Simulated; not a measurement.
# Ag8Sb6, LDA: a self-consistent calculation at fixed positions

Program: an electronic-structure code (development build), plane waves with its own PAW datasets. The cell is a known structure type with other elements put in, at an estimated volume, with no exact symmetry. It was generated, and needn't be a real material.

## Input

Lengths are in Å, energies in eV and positions fractional. Keys for the starting density, mixing and convergence are left out.

```yaml
crystal:
  lattice:
    - [-4.3841892, 4.33269502, 4.44011722]
    - [4.37913177, -4.3129083, 4.41527207]
    - [4.34651241, 4.27523151, -4.4203305]
  atoms:
    - { symbol: Ag, position: [0.160983, 0.15811, 0.166701] }
    - { symbol: Ag, position: [0.869855, 0.503255, 0.013858] }
    - { symbol: Ag, position: [0.495465, 0.988769, 0.3521] }
    - { symbol: Ag, position: [0.012918, 0.85494, 0.499481] }
    - { symbol: Ag, position: [0.343195, 0.503457, 0.010761] }
    - { symbol: Ag, position: [0.638716, 0.646436, 0.678582] }
    - { symbol: Ag, position: [0.016357, 0.3555, 0.511197] }
    - { symbol: Ag, position: [0.507518, 0.002677, 0.870345] }
    - { symbol: Sb, position: [0.218735, 0.596666, 0.36192] }
    - { symbol: Sb, position: [0.344759, 0.22034, 0.58057] }
    - { symbol: Sb, position: [0.759041, 0.884199, 0.125204] }
    - { symbol: Sb, position: [0.102633, 0.748894, 0.842248] }
    - { symbol: Sb, position: [0.642531, 0.368635, 0.267923] }
    - { symbol: Sb, position: [0.867041, 0.111152, 0.737267] }
kpoints:
  mp_grid: { grid: [3, 3, 3], shift: [0.5, 0.0, 0.5] }
magnetization:
  spin_polarized: false
scf:
  occupations: { method: fermi_dirac }
  lower_state_search: "off"
hamiltonian:
  pseudopotentials: { kind: paw }
  xc: lda
basis:
  ecutwfc: 420
```

## Result

- Free energy: -97675.8406 eV per cell, -6976.8458 eV per atom (its zero depends on the PAW datasets)
- Energy extrapolated to zero smearing: -97675.7223 eV per cell
- Valence electrons: 242
- k-points at the start of the run: 14
- Spin: not polarised

Electrons near each atom are the smooth valence density's integral over a sphere (radii in Å: Ag 1.40, Sb 1.40). The spheres may overlap, only waves up to 11 Å⁻¹ are summed, and the values aren't ionic charges.

| Atom | Electrons |
|---|---|
| Ag 1 | 18.04 |
| Ag 2 | 17.99 |
| Ag 3 | 17.99 |
| Ag 4 | 18.05 |
| Ag 5 | 17.90 |
| Ag 6 | 17.98 |
| Ag 7 | 18.07 |
| Ag 8 | 17.98 |
| Sb 9 | 13.05 |
| Sb 10 | 13.05 |
| Sb 11 | 13.01 |
| Sb 12 | 12.99 |
| Sb 13 | 12.97 |
| Sb 14 | 12.98 |

Long-wave Fourier components of the smooth valence density, as its integral over the cell times exp(-iG·r), in electrons:

| h k l | d, Å | Re | Im |
|---|---|---|---|
| 1 0 -1 | 6.219 | 0.59 | 6.17 |
| 0 1 0 | 6.212 | 1.36 | -0.66 |
| 1 0 0 | 6.186 | 7.09 | -4.57 |
| 0 1 -1 | 6.158 | 4.85 | 3.73 |
| 1 -1 0 | 6.154 | -2.34 | 2.54 |
| 0 0 1 | 6.101 | -3.34 | -4.02 |
| 1 1 -1 | 4.428 | -4.45 | -2.29 |
| 1 -1 -1 | 4.363 | -1.21 | 1.71 |
| 1 -1 1 | 4.304 | -3.49 | 6.10 |
| 2 0 -1 | 3.601 | -17.9 | 1.19 |
| 1 1 0 | 3.588 | -24.6 | 4.63 |
| 0 2 -1 | 3.587 | 12.6 | 1.16 |
| 1 1 -2 | 3.579 | 8.09 | 7.62 |
| 2 -1 -1 | 3.577 | 19.2 | 5.77 |

This state isn't known to be the ground state.
